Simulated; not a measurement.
# N4C2Zn2, r2SCAN: a self-consistent calculation at fixed positions

Program: an electronic-structure code (development build), plane waves with its own PAW datasets. The cell is a known structure type with other elements put in, at an estimated volume. It was generated, and needn't be a real material.

## Input

Lengths are in Å, energies in eV and positions fractional. Keys for the starting density, mixing and convergence are left out.

```yaml
crystal:
  lattice:
    - [3.049769, 0.0, 0.0]
    - [1.524884, -3.148701, 0.0]
    - [0.0, 0.0, -9.58168]
  atoms:
    - { symbol: "N", position: [0.3826, 0.2348, 0.6185] }
    - { symbol: "N", position: [0.6174, 0.7652, 0.1185] }
    - { symbol: "N", position: [0.6174, 0.7652, 0.3815] }
    - { symbol: "N", position: [0.3826, 0.2348, 0.8815] }
    - { symbol: C, position: [0.3889, 0.2222, 0.75] }
    - { symbol: C, position: [0.6111, 0.7778, 0.25] }
    - { symbol: Zn, position: [0.0, 0.0, 0.0] }
    - { symbol: Zn, position: [0.0, 0.0, 0.5] }
kpoints:
  mp_grid: { grid: [7, 6, 2], shift: [0.0, 0.5, 0.5] }
magnetization:
  spin_polarized: false
scf:
  occupations: { method: cold, width: 0.0635 }
  lower_state_search: "off"
hamiltonian:
  pseudopotentials: { kind: paw }
  xc: r2scan
basis:
  ecutwfc: 500
```

## Result

- Free energy: -8693.8992 eV per cell, -1086.7374 eV per atom (its zero depends on the PAW datasets)
- Energy extrapolated to zero smearing: -8693.8992 eV per cell
- Valence electrons: 52
- k-points at the start of the run: 21
- Spin: not polarised

Electrons near each atom are the smooth valence density's integral over a sphere (radii in Å: N 1.02, C 1.06, Zn 1.40). The spheres may overlap, only waves up to 11 Å⁻¹ are summed, and the values aren't ionic charges.

| Atom | Electrons |
|---|---|
| N 1 | 5.33 |
| N 2 | 5.33 |
| N 3 | 5.33 |
| N 4 | 5.33 |
| C 5 | 5.00 |
| C 6 | 5.00 |
| Zn 7 | 11.53 |
| Zn 8 | 11.53 |

Long-wave Fourier components of the smooth valence density, as the integral over the cell of the density times exp(-iG·r), in electrons:

| h k l | d, Å | Re | Im |
|---|---|---|---|
| 0 0 2 | 4.791 | 15.6 | 0.00 |
| 0 1 0 | 3.149 | 19.3 | 0.00 |
| 0 1 1 | 2.991 | 13.4 | 0.00 |
| 0 1 -1 | 2.991 | -13.4 | 0.00 |
| 1 0 0 | 2.745 | 3.58 | 0.00 |
| 1 1 0 | 2.745 | 3.58 | 0.00 |
| 1 0 1 | 2.639 | 7.89 | 0.00 |
| 1 0 -1 | 2.639 | -7.89 | 0.00 |
| 1 1 1 | 2.639 | -7.89 | 0.00 |
| 1 1 -1 | 2.639 | 7.89 | 0.00 |
| 0 1 2 | 2.631 | 15.1 | 0.00 |
| 0 1 -2 | 2.631 | 15.1 | 0.00 |
| 0 0 4 | 2.395 | 6.76 | 0.00 |
| 1 0 2 | 2.382 | 16.4 | 0.00 |

This state isn't known to be the ground state.
